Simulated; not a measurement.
# Ge4Ca2Be4, a composed functional: a self-consistent calculation at fixed positions

Program: an electronic-structure code (development build), plane waves with its own PAW datasets. The cell is strained, with displaced atoms. It was generated, and needn't be a real material.

## Input

Lengths are in Å, energies in eV and positions fractional. Keys for the starting density, mixing and convergence are left out.

```yaml
crystal:
  lattice:
    - [4.068948, 0.053398, -0.036514]
    - [0.053398, 4.018465, 0.001661]
    - [-0.090104, 0.0041, 9.95183]
  atoms:
    - { symbol: Ge, position: [0.258914, 0.211039, 0.357823] }
    - { symbol: Ge, position: [0.745251, 0.767808, 0.617817] }
    - { symbol: Ca, position: [0.22061, 0.248718, 0.734776] }
    - { symbol: Ca, position: [0.771787, 0.766782, 0.231666] }
    - { symbol: Be, position: [0.245216, 0.274473, 0.130524] }
    - { symbol: Be, position: [0.735042, 0.736795, 0.897134] }
    - { symbol: Ge, position: [0.777106, 0.261712, 0.005317] }
    - { symbol: Ge, position: [0.227692, 0.743952, 0.003674] }
    - { symbol: Be, position: [0.738416, 0.296783, 0.503346] }
    - { symbol: Be, position: [0.271301, 0.757295, 0.515668] }
kpoints:
  mp_grid: { grid: [5, 5, 2], shift: [0.0, 0.5, 0.0] }
magnetization:
  spin_polarized: false
scf:
  occupations: { method: gaussian, width: 0.0586 }
  lower_state_search: "off"
hamiltonian:
  pseudopotentials: { kind: paw }
  xc: { exchange: { b88: 0.28, slater: 0.72 }, correlation: lda }
basis:
  ecutwfc: 420
```

## Result

- Free energy: -20951.1021 eV per cell, -2095.1102 eV per atom (its zero depends on the PAW datasets)
- Energy extrapolated to zero smearing: -20951.1001 eV per cell
- Valence electrons: 84
- k-points at the start of the run: 26
- Spin: not polarised

Electrons near each atom are the smooth valence density's integral over a sphere (radii in Å: Ge 1.40, Ca 1.40, Be 1.31). The spheres may overlap, only waves up to 11 Å⁻¹ are summed, and the values aren't ionic charges.

| Atom | Electrons |
|---|---|
| Ge 1 | 13.05 |
| Ge 2 | 13.26 |
| Ca 3 | 8.49 |
| Ca 4 | 8.55 |
| Be 5 | 2.13 |
| Be 6 | 2.06 |
| Ge 7 | 13.22 |
| Ge 8 | 13.20 |
| Be 9 | 1.85 |
| Be 10 | 1.89 |

Long-wave Fourier components of the smooth valence density, as its integral over the cell times exp(-iG·r), in electrons:

| h k l | d, Å | Re | Im |
|---|---|---|---|
| 0 0 1 | 9.951 | 7.75 | -2.19 |
| 0 0 2 | 4.975 | 10.1 | -5.21 |
| 1 0 0 | 4.067 | 4.48 | 0.06 |
| 0 1 0 | 4.017 | 3.02 | 0.35 |
| 1 0 -1 | 3.789 | 8.11 | -0.17 |
| 1 0 1 | 3.741 | 0.14 | 0.59 |
| 0 1 1 | 3.727 | -7.54 | -1.66 |
| 0 1 -1 | 3.724 | 0.26 | 1.90 |
| 0 0 3 | 3.317 | 33.2 | 2.28 |
| 1 0 -2 | 3.177 | -17.7 | 4.17 |
| 0 1 2 | 3.127 | 15.8 | 4.53 |
| 0 1 -2 | 3.124 | -20.5 | 2.10 |
| 1 0 2 | 3.122 | 19.8 | 2.34 |
| 1 1 0 | 2.897 | -10.8 | -1.63 |

This state isn't known to be the ground state.
